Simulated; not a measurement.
# ZnO4C4H4, a composed functional: a self-consistent calculation at fixed positions

Program: an electronic-structure code (development build), plane waves with its own PAW datasets. The cell matches entry 7012468 of the Crystallography Open Database, at 1.008 times its volume per atom.

## Input

Lengths are in Å, energies in eV and positions fractional. Keys for the starting density, mixing and convergence are left out.

```yaml
crystal:
  lattice:
    - [3.80194, 2.999598, 0.0]
    - [3.80194, -2.999598, 0.0]
    - [1.990081, 0.0, -5.944279]
  atoms:
    - { symbol: Zn, position: [0.9956, 0.0044, 0.0] }
    - { symbol: O, position: [0.8061, 0.2007, 0.7488] }
    - { symbol: O, position: [0.7993, 0.1939, 0.2512] }
    - { symbol: C, position: [0.392, 0.414, 0.5863] }
    - { symbol: C, position: [0.586, 0.608, 0.4137] }
    - { symbol: H, position: [0.231, 0.538, 0.6679] }
    - { symbol: H, position: [0.462, 0.769, 0.3321] }
    - { symbol: H, position: [0.299541, 0.301958, 0.50174] }
    - { symbol: H, position: [0.698042, 0.700459, 0.49826] }
    - { symbol: C, position: [0.5435, 0.1941, 0.7576] }
    - { symbol: C, position: [0.8059, 0.4565, 0.2424] }
    - { symbol: O, position: [0.4096, 0.0128, 0.9029] }
    - { symbol: O, position: [0.9872, 0.5904, 0.0971] }
kpoints:
  mp_grid: { grid: [4, 4, 3], shift: [0.0, 0.0, 0.0] }
magnetization:
  spin_polarized: false
scf:
  occupations: { method: fermi_dirac }
  lower_state_search: "off"
hamiltonian:
  pseudopotentials: { kind: paw }
  xc: { exchange: { pbe: 0.89, slater: 0.11 }, correlation: lyp }
basis:
  ecutwfc: 420
```

## Result

- Free energy: -6632.3179 eV per cell, -510.1783 eV per atom (its zero depends on the PAW datasets)
- Energy extrapolated to zero smearing: -6632.3179 eV per cell
- Valence electrons: 56
- k-points at the start of the run: 17
- Spin: not polarised

Electrons near each atom are the smooth valence density's integral over a sphere (radii in Å: Zn 1.40, O 0.95, C 1.06, H 0.66). The spheres may overlap, only waves up to 11 Å⁻¹ are summed, and the values aren't ionic charges.

| Atom | Electrons |
|---|---|
| Zn 1 | 11.82 |
| O 2 | 5.97 |
| O 3 | 5.97 |
| C 4 | 4.84 |
| C 5 | 4.84 |
| H 6 | 1.02 |
| H 7 | 1.02 |
| H 8 | 0.89 |
| H 9 | 0.89 |
| C 10 | 5.57 |
| C 11 | 5.57 |
| O 12 | 5.97 |
| O 13 | 5.97 |

Long-wave Fourier components of the smooth valence density, as its integral over the cell times exp(-iG·r), in electrons:

| h k l | d, Å | Re | Im |
|---|---|---|---|
| 0 0 1 | 5.944 | 11.5 | 0.00 |
| 0 1 0 | 4.612 | 5.98 | -10.1 |
| 1 0 0 | 4.612 | 5.98 | 10.1 |
| 0 1 1 | 4.065 | 21.1 | 8.70 |
| 1 0 1 | 4.065 | 21.1 | -8.70 |
| 1 1 1 | 3.637 | -4.50 | 0.00 |
| 1 1 0 | 3.605 | 10.7 | 0.00 |
| 0 1 -1 | 3.331 | 8.38 | -6.11 |
| 1 0 -1 | 3.331 | 8.38 | 6.11 |
| 1 -1 0 | 3.000 | -2.52 | -0.80 |
| 0 0 2 | 2.972 | 1.35 | 0.00 |
| 0 1 2 | 2.767 | 4.69 | 18.7 |
| 1 0 2 | 2.767 | 4.69 | -18.7 |
| 1 1 2 | 2.764 | 5.10 | 0.00 |

This state isn't known to be the ground state.
